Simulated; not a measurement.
# GaPr3, PBE +U: a self-consistent calculation at fixed positions

Program: an electronic-structure code (development build), plane waves with its own PAW datasets. The cell matches entry 1523113 of the Crystallography Open Database, at 0.965 times its volume per atom.

## Input

Lengths are in Å, energies in eV and positions fractional. Keys for the starting density, mixing and convergence are left out.

```yaml
crystal:
  lattice:
    - [5.4452219, 0.0, 0.0]
    - [0.0, 5.4452219, 0.0]
    - [0.0, 0.0, 5.4452219]
  atoms:
    - { symbol: Ga, position: [0.0, 0.0, 0.0] }
    - { symbol: Pr, position: [0.0, 0.5, 0.5], spin: 2.0 }
    - { symbol: Pr, position: [0.5, 0.0, 0.5], spin: 2.0 }
    - { symbol: Pr, position: [0.5, 0.5, 0.0], spin: 2.0 }
kpoints:
  mp_grid: { grid: [4, 4, 4], shift: [0.5, 0.5, 0.5] }
magnetization:
  spin_polarized: true
scf:
  occupations: { method: cold, width: 0.0312 }
hamiltonian:
  pseudopotentials: { kind: paw }
  xc: pbe
  hubbard:
    projectors: all-electron-ortho-atomic
    sites: [{ species: Pr, l: f, u_eff: 3.52 }]
basis:
  ecutwfc: 420
```

## Result

- Free energy: -24584.5972 eV per cell, -6146.1493 eV per atom (its zero depends on the PAW datasets)
- Energy extrapolated to zero smearing: -24584.5975 eV per cell
- Valence electrons: 52
- k-points at the start of the run: 32 (the crystal's symmetry wasn't imposed)
- Spin: collinear
- Total spin moment of the cell: about 8.2 μB

Electrons near each atom are the smooth valence density's integral over a sphere (radii in Å: Ga 1.40, Pr 1.40). The spheres may overlap, only waves up to 11 Å⁻¹ are summed, and the values aren't ionic charges. The spin moments are the program's own, from other spheres that don't overlap.

| Atom | Electrons | Spin moment, μB |
|---|---|---|
| Ga 1 | 11.65 | -0.03 |
| Pr 2 | 10.28 | 2.50 |
| Pr 3 | 10.28 | 2.50 |
| Pr 4 | 10.28 | 2.50 |

Long-wave Fourier components of the smooth valence density, as its integral over the cell times exp(-iG·r), in electrons:

| h k l | d, Å | Re | Im |
|---|---|---|---|
| 0 0 1 | 5.445 | 1.84 | 0.00 |
| 0 1 0 | 5.445 | 1.84 | 0.00 |
| 1 0 0 | 5.445 | 1.84 | 0.00 |
| 0 1 1 | 3.850 | 2.91 | 0.00 |
| 0 1 -1 | 3.850 | 2.92 | 0.00 |
| 1 0 1 | 3.850 | 2.91 | 0.00 |
| 1 0 -1 | 3.850 | 2.92 | 0.00 |
| 1 1 0 | 3.850 | 2.91 | 0.00 |
| 1 -1 0 | 3.850 | 2.92 | 0.00 |
| 1 1 1 | 3.144 | 26.8 | 0.00 |
| 1 1 -1 | 3.144 | 26.8 | 0.00 |
| 1 -1 1 | 3.144 | 26.8 | 0.00 |
| 1 -1 -1 | 3.144 | 26.8 | 0.00 |
| 0 0 2 | 2.723 | 23.0 | 0.00 |

This state isn't known to be the ground state. An open f shell has many self-consistent states, and a run often ends in a higher one.
